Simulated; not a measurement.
# TlSe, a composed functional: a self-consistent calculation at fixed positions

Program: an electronic-structure code (development build), plane waves with its own PAW datasets. The cell is a known structure type with other elements put in, at an estimated volume. It was generated, and needn't be a real material.

## Input

Lengths are in Å, energies in eV and positions fractional. Keys for the starting density, mixing and convergence are left out.

```yaml
crystal:
  lattice:
    - [0.0, 3.138111, 3.138111]
    - [3.138111, 0.0, 3.138111]
    - [3.138111, 3.138111, 0.0]
  atoms:
    - { symbol: Tl, position: [0.0, 0.0, 0.0] }
    - { symbol: Se, position: [0.25, 0.25, 0.25] }
kpoints:
  mp_grid: { grid: [5, 5, 5], shift: [0.0, 0.0, 0.0] }
magnetization:
  spin_polarized: false
scf:
  occupations: { method: fermi_dirac }
  lower_state_search: "off"
hamiltonian:
  pseudopotentials: { kind: paw }
  xc:
    exchange: { pbe: { weight: 1.0, kappa: 0.974, mu: 0.136 } }
    correlation: pbe
basis:
  ecutwfc: 420
```

## Result

- Free energy: -16729.2796 eV per cell, -8364.6398 eV per atom (its zero depends on the PAW datasets)
- Energy extrapolated to zero smearing: -16729.2495 eV per cell
- Valence electrons: 29
- k-points at the start of the run: 10
- Spin: not polarised

Electrons near each atom are the smooth valence density's integral over a sphere (radii in Å: Tl 1.40, Se 1.40). The spheres may overlap, only waves up to 11 Å⁻¹ are summed, and the values aren't ionic charges.

| Atom | Electrons |
|---|---|
| Tl 1 | 11.34 |
| Se 2 | 15.03 |

Long-wave Fourier components of the smooth valence density, as its integral over the cell times exp(-iG·r), in electrons:

| h k l | d, Å | Re | Im |
|---|---|---|---|
| 0 1 0 | 3.624 | 8.22 | -12.1 |
| 1 0 0 | 3.624 | 8.22 | -12.1 |
| 1 1 1 | 3.624 | 8.22 | 12.1 |
| 0 0 1 | 3.624 | 8.22 | -12.1 |
| 0 1 1 | 3.138 | -3.94 | 0.00 |
| 1 0 1 | 3.138 | -3.94 | 0.00 |
| 1 1 0 | 3.138 | -3.94 | 0.00 |
| 0 1 -1 | 2.219 | 13.2 | 0.00 |
| 1 0 -1 | 2.219 | 13.2 | 0.00 |
| 1 1 2 | 2.219 | 13.2 | 0.00 |
| 1 2 1 | 2.219 | 13.2 | 0.00 |
| 1 -1 0 | 2.219 | 13.2 | 0.00 |
| 2 1 1 | 2.219 | 13.2 | 0.00 |
| 2 2 1 | 1.892 | 3.39 | -7.33 |

This state isn't known to be the ground state.
